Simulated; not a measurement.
# Sr2Co2O6, PBE: a self-consistent calculation at fixed positions

Program: an electronic-structure code (development build), plane waves with its own PAW datasets. The cell is disordered. It was generated, and needn't be a real material.

## Input

Lengths are in Å, energies in eV and positions fractional. Keys for the starting density, mixing and convergence are left out.

```yaml
crystal:
  lattice:
    - [5.028748, -0.38794, -0.557885]
    - [0.041164, 5.231459, 0.378961]
    - [0.567171, -0.104273, 4.745134]
  atoms:
    - { symbol: Sr, position: [0.099895, 0.742764, 0.708003] }
    - { symbol: Sr, position: [0.568196, 0.335628, 0.688628] }
    - { symbol: Co, position: [0.835468, 0.897268, 0.201709] }
    - { symbol: Co, position: [0.33302, 0.107407, 0.203818] }
    - { symbol: O, position: [0.527158, 0.894943, 0.922606] }
    - { symbol: O, position: [0.031841, 0.173736, 0.48089] }
    - { symbol: O, position: [0.650801, 0.883958, 0.590653] }
    - { symbol: O, position: [0.552784, 0.488133, 0.178398] }
    - { symbol: O, position: [0.871235, 0.476785, 0.277796] }
    - { symbol: O, position: [0.444003, 0.747072, 0.326649] }
kpoints:
  mp_grid: { grid: [4, 4, 4], shift: [0.5, 0.5, 0.0] }
magnetization:
  spin_polarized: false
scf:
  occupations: { method: fermi_dirac }
  lower_state_search: "off"
hamiltonian:
  pseudopotentials: { kind: paw }
  xc: pbe
basis:
  ecutwfc: 420
```

## Result

- Free energy: -20732.8151 eV per cell, -2073.2815 eV per atom (its zero depends on the PAW datasets)
- Energy extrapolated to zero smearing: -20732.6596 eV per cell
- Valence electrons: 90
- k-points at the start of the run: 32
- Spin: not polarised

Electrons near each atom are the smooth valence density's integral over a sphere (radii in Å: Sr 1.40, Co 1.39, O 0.95). The spheres may overlap, only waves up to 11 Å⁻¹ are summed, and the values aren't ionic charges.

| Atom | Electrons |
|---|---|
| Sr 1 | 8.15 |
| Sr 2 | 8.17 |
| Co 3 | 16.57 |
| Co 4 | 16.62 |
| O 5 | 5.59 |
| O 6 | 5.51 |
| O 7 | 5.56 |
| O 8 | 5.51 |
| O 9 | 5.44 |
| O 10 | 5.53 |

Long-wave Fourier components of the smooth valence density, as the integral over the cell of the density times exp(-iG·r), in electrons:

| h k l | d, Å | Re | Im |
|---|---|---|---|
| 0 1 0 | 5.223 | 20.0 | 6.94 |
| 1 0 0 | 5.059 | -9.97 | 6.61 |
| 0 0 1 | 4.773 | -1.96 | -25.3 |
| 1 -1 0 | 3.782 | 11.3 | -6.93 |
| 0 1 1 | 3.618 | 2.67 | -8.48 |
| 1 1 0 | 3.502 | -10.3 | 0.79 |
| 1 0 1 | 3.497 | -4.62 | -0.89 |
| 1 0 -1 | 3.448 | -7.60 | -0.60 |
| 0 1 -1 | 3.436 | 5.95 | 12.9 |
| 1 -1 -1 | 3.004 | 5.48 | 9.66 |
| 1 -1 1 | 2.926 | -1.89 | -21.1 |
| 1 1 1 | 2.885 | -11.5 | 15.2 |
| 1 1 -1 | 2.765 | 0.95 | -7.00 |
| 0 2 0 | 2.611 | 2.84 | 8.83 |

This state isn't known to be the ground state. Spin polarisation was switched off, and a magnetic state may lie much lower.
